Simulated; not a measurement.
# O6Cr2, PBEsol +U with spin-orbit coupling: a self-consistent calculation at fixed positions

Program: an electronic-structure code (development build), plane waves with its own PAW datasets. The cell matches entry 1535017 of the Crystallography Open Database, at 1.000 times its volume per atom.

## Input

Lengths are in Å, energies in eV and positions fractional. Keys for the starting density, mixing and convergence are left out.

```yaml
crystal:
  lattice:
    - [2.3945, 4.2785, 0.0]
    - [2.3945, -4.2785, 0.0]
    - [0.0, 0.0, -5.743]
  atoms:
    - { symbol: O, position: [0.142, 0.458, 0.75] }
    - { symbol: O, position: [0.458, 0.142, 0.25] }
    - { symbol: Cr, position: [0.9, 0.1, 0.75], spin: 3, spin_axis: [0.0, 0.0, -1.0] }
    - { symbol: Cr, position: [0.1, 0.9, 0.25], spin: 3, spin_axis: [0.0, 0.0, -1.0] }
    - { symbol: O, position: [0.883, 0.883, 0.0] }
    - { symbol: O, position: [0.883, 0.883, 0.5] }
    - { symbol: O, position: [0.658, 0.208, 0.75] }
    - { symbol: O, position: [0.208, 0.658, 0.25] }
kpoints:
  mp_grid: { grid: [4, 4, 3], shift: [0.5, 0.5, 0.0] }
magnetization:
  noncollinear: true
  spin_orbit: true
scf:
  occupations: { method: fermi_dirac }
hamiltonian:
  pseudopotentials: { kind: paw_fr }
  xc: pbesol
  hubbard:
    projectors: all-electron-ortho-atomic
    sites: [{ species: Cr, l: d, u_eff: 1.64 }]
basis:
  ecutwfc: 420
```

## Result

- Free energy: -10054.3229 eV per cell, -1256.7904 eV per atom (its zero depends on the PAW datasets)
- Energy extrapolated to zero smearing: -10054.3226 eV per cell
- Valence electrons: 64
- k-points at the start of the run: 20
- Spin: spinor wavefunctions, with every site's spin moment under 0.01 μB

Electrons near each atom are the smooth valence density's integral over a sphere (radii in Å: O 0.95, Cr 1.40). The spheres may overlap, only waves up to 11 Å⁻¹ are summed, and the values aren't ionic charges.

| Atom | Electrons |
|---|---|
| O 1 | 5.75 |
| O 2 | 5.75 |
| Cr 3 | 17.07 |
| Cr 4 | 17.07 |
| O 5 | 5.72 |
| O 6 | 5.72 |
| O 7 | 5.73 |
| O 8 | 5.73 |

Eigenvalues of the Hubbard occupation matrices (spin and orbital together):

- Cr 3 3d: 0.41 0.41 0.42 0.42 0.43 0.43 0.46 0.46 0.48 0.48
- Cr 4 3d: 0.41 0.41 0.42 0.42 0.43 0.43 0.46 0.46 0.48 0.48

Long-wave Fourier components of the smooth valence density, as its integral over the cell times exp(-iG·r), in electrons:

| h k l | d, Å | Re | Im |
|---|---|---|---|
| 1 -1 0 | 4.279 | 3.15 | 0.00 |
| 0 1 0 | 4.179 | 21.9 | 0.94 |
| 1 0 0 | 4.179 | 21.9 | 0.94 |
| 1 -1 1 | 3.431 | -24.5 | 0.00 |
| 1 -1 -1 | 3.431 | 24.5 | 0.00 |
| 0 1 1 | 3.379 | 17.6 | -3.71 |
| 0 1 -1 | 3.379 | -17.6 | 3.71 |
| 1 0 1 | 3.379 | -17.6 | 3.71 |
| 1 0 -1 | 3.379 | 17.6 | -3.71 |
| 0 0 2 | 2.872 | -26.2 | 0.00 |
| 1 -2 0 | 2.451 | 5.88 | -13.4 |
| 2 -1 0 | 2.451 | 5.88 | 13.4 |
| 1 1 0 | 2.394 | 15.3 | 17.1 |
| 1 -1 2 | 2.384 | 12.6 | 0.00 |

This state isn't known to be the ground state.
